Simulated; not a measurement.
# O8Ag2I2, r2SCAN: a self-consistent calculation at fixed positions

Program: an electronic-structure code (development build), plane waves with its own PAW datasets. The cell matches entry 1509390 of the Crystallography Open Database, at 1.032 times its volume per atom.

## Input

Lengths are in Å, energies in eV and positions fractional. Keys for the starting density, mixing and convergence are left out.

```yaml
crystal:
  lattice:
    - [0.0, 5.435049, 0.0]
    - [5.435049, 0.0, 0.0]
    - [2.717525, 2.717525, -6.081213]
  atoms:
    - { symbol: O, position: [0.18, 0.25, 0.9] }
    - { symbol: O, position: [0.75, 0.92, 0.4] }
    - { symbol: O, position: [0.42, 0.85, 0.9] }
    - { symbol: O, position: [0.35, 0.68, 0.4] }
    - { symbol: O, position: [0.82, 0.75, 0.1] }
    - { symbol: O, position: [0.25, 0.08, 0.6] }
    - { symbol: O, position: [0.58, 0.15, 0.1] }
    - { symbol: O, position: [0.65, 0.32, 0.6] }
    - { symbol: Ag, position: [0.125, 0.375, 0.25] }
    - { symbol: Ag, position: [0.875, 0.625, 0.75] }
    - { symbol: I, position: [0.375, 0.125, 0.75] }
    - { symbol: I, position: [0.625, 0.875, 0.25] }
kpoints:
  mp_grid: { grid: [4, 4, 3], shift: [0.5, 0.5, 0.0] }
magnetization:
  spin_polarized: false
scf:
  occupations: { method: cold, width: 0.0791 }
  lower_state_search: "off"
hamiltonian:
  pseudopotentials: { kind: paw }
  xc: r2scan
basis:
  ecutwfc: 500
```

## Result

- Free energy: -34781.3994 eV per cell, -2898.4500 eV per atom (its zero depends on the PAW datasets)
- Energy extrapolated to zero smearing: -34781.3994 eV per cell
- Valence electrons: 120
- k-points at the start of the run: 24
- Spin: not polarised

Electrons near each atom are the smooth valence density's integral over a sphere (radii in Å: O 0.95, Ag 1.40, I 1.40). The spheres may overlap, only waves up to 11 Å⁻¹ are summed, and the values aren't ionic charges.

| Atom | Electrons |
|---|---|
| O 1 | 6.12 |
| O 2 | 6.12 |
| O 3 | 6.11 |
| O 4 | 6.12 |
| O 5 | 6.12 |
| O 6 | 6.12 |
| O 7 | 6.11 |
| O 8 | 6.12 |
| Ag 9 | 17.68 |
| Ag 10 | 17.68 |
| I 11 | 20.14 |
| I 12 | 20.14 |

Long-wave Fourier components of the smooth valence density, as its integral over the cell times exp(-iG·r), in electrons:

| h k l | d, Å | Re | Im |
|---|---|---|---|
| 0 1 0 | 4.962 | 7.32 | 0.00 |
| 0 1 1 | 4.962 | 7.32 | 0.00 |
| 1 0 0 | 4.962 | -7.32 | 0.00 |
| 1 0 1 | 4.962 | 7.32 | 0.00 |
| 0 1 2 | 3.250 | -3.53 | 0.00 |
| 0 1 -1 | 3.250 | -3.53 | 0.00 |
| 1 0 2 | 3.250 | 3.53 | 0.00 |
| 1 0 -1 | 3.250 | -3.53 | 0.00 |
| 1 1 2 | 3.249 | 52.4 | 0.00 |
| 1 1 0 | 3.249 | -52.4 | 0.00 |
| 1 -1 1 | 3.249 | 52.4 | 0.00 |
| 1 -1 -1 | 3.249 | -52.4 | 0.00 |
| 0 0 2 | 3.041 | -34.1 | 0.00 |
| 0 2 1 | 2.717 | 29.1 | 0.00 |

This state isn't known to be the ground state.
